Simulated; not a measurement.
# Ge2Lu2Au2, LDA: a self-consistent calculation at fixed positions

Program: an electronic-structure code (development build), plane waves with its own PAW datasets. The cell matches entry 1510166 of the Crystallography Open Database, at 1.019 times its volume per atom.

## Input

Lengths are in Å, energies in eV and positions fractional. Keys for the starting density, mixing and convergence are left out.

```yaml
crystal:
  lattice:
    - [4.405636, 0.0, 0.0]
    - [-2.202818, 3.815397, 0.0]
    - [0.0, 0.0, 7.159523]
  atoms:
    - { symbol: Ge, position: [0.3333, 0.6667, 0.2886] }
    - { symbol: Ge, position: [0.6666, 0.3333, 0.7886] }
    - { symbol: Lu, position: [0.0, 0.0, 0.9941] }
    - { symbol: Lu, position: [0.0, 0.0, 0.4941] }
    - { symbol: Au, position: [0.3333, 0.6667, 0.7] }
    - { symbol: Au, position: [0.6666, 0.3333, 0.2] }
kpoints:
  mp_grid: { grid: [5, 5, 3], shift: [0.0, 0.0, 0.5] }
magnetization:
  spin_polarized: false
scf:
  occupations: { method: fermi_dirac }
  lower_state_search: "off"
hamiltonian:
  pseudopotentials: { kind: paw }
  xc: lda
basis:
  ecutwfc: 420
```

## Result

- Free energy: -63152.2051 eV per cell, -10525.3675 eV per atom (its zero depends on the PAW datasets)
- Energy extrapolated to zero smearing: -63152.1889 eV per cell
- Valence electrons: 116
- k-points at the start of the run: 24
- Spin: not polarised

Electrons near each atom are the smooth valence density's integral over a sphere (radii in Å: Ge 1.40, Lu 1.40, Au 1.40). The spheres may overlap, only waves up to 11 Å⁻¹ are summed, and the values aren't ionic charges.

| Atom | Electrons |
|---|---|
| Ge 1 | 13.12 |
| Ge 2 | 13.12 |
| Lu 3 | 22.88 |
| Lu 4 | 22.88 |
| Au 5 | 18.05 |
| Au 6 | 18.05 |

Long-wave Fourier components of the smooth valence density, as its integral over the cell times exp(-iG·r), in electrons:

| h k l | d, Å | Re | Im |
|---|---|---|---|
| 0 1 0 | 3.815 | 13.8 | 0.00 |
| 1 0 0 | 3.815 | 13.8 | -0.01 |
| 1 -1 0 | 3.815 | 13.8 | -0.01 |
| 0 0 2 | 3.580 | -2.91 | -3.03 |
| 0 1 1 | 3.367 | -3.83 | -11.2 |
| 0 1 -1 | 3.367 | 3.83 | -11.2 |
| 1 0 1 | 3.367 | 3.82 | 11.2 |
| 1 0 -1 | 3.367 | -3.83 | 11.2 |
| 1 -1 1 | 3.367 | -3.82 | -11.2 |
| 1 -1 -1 | 3.367 | 3.83 | -11.2 |
| 0 1 2 | 2.611 | 47.3 | 4.11 |
| 0 1 -2 | 2.611 | 47.3 | -4.11 |
| 1 0 2 | 2.611 | 47.3 | 4.11 |
| 1 0 -2 | 2.611 | 47.3 | -4.10 |

This state isn't known to be the ground state.
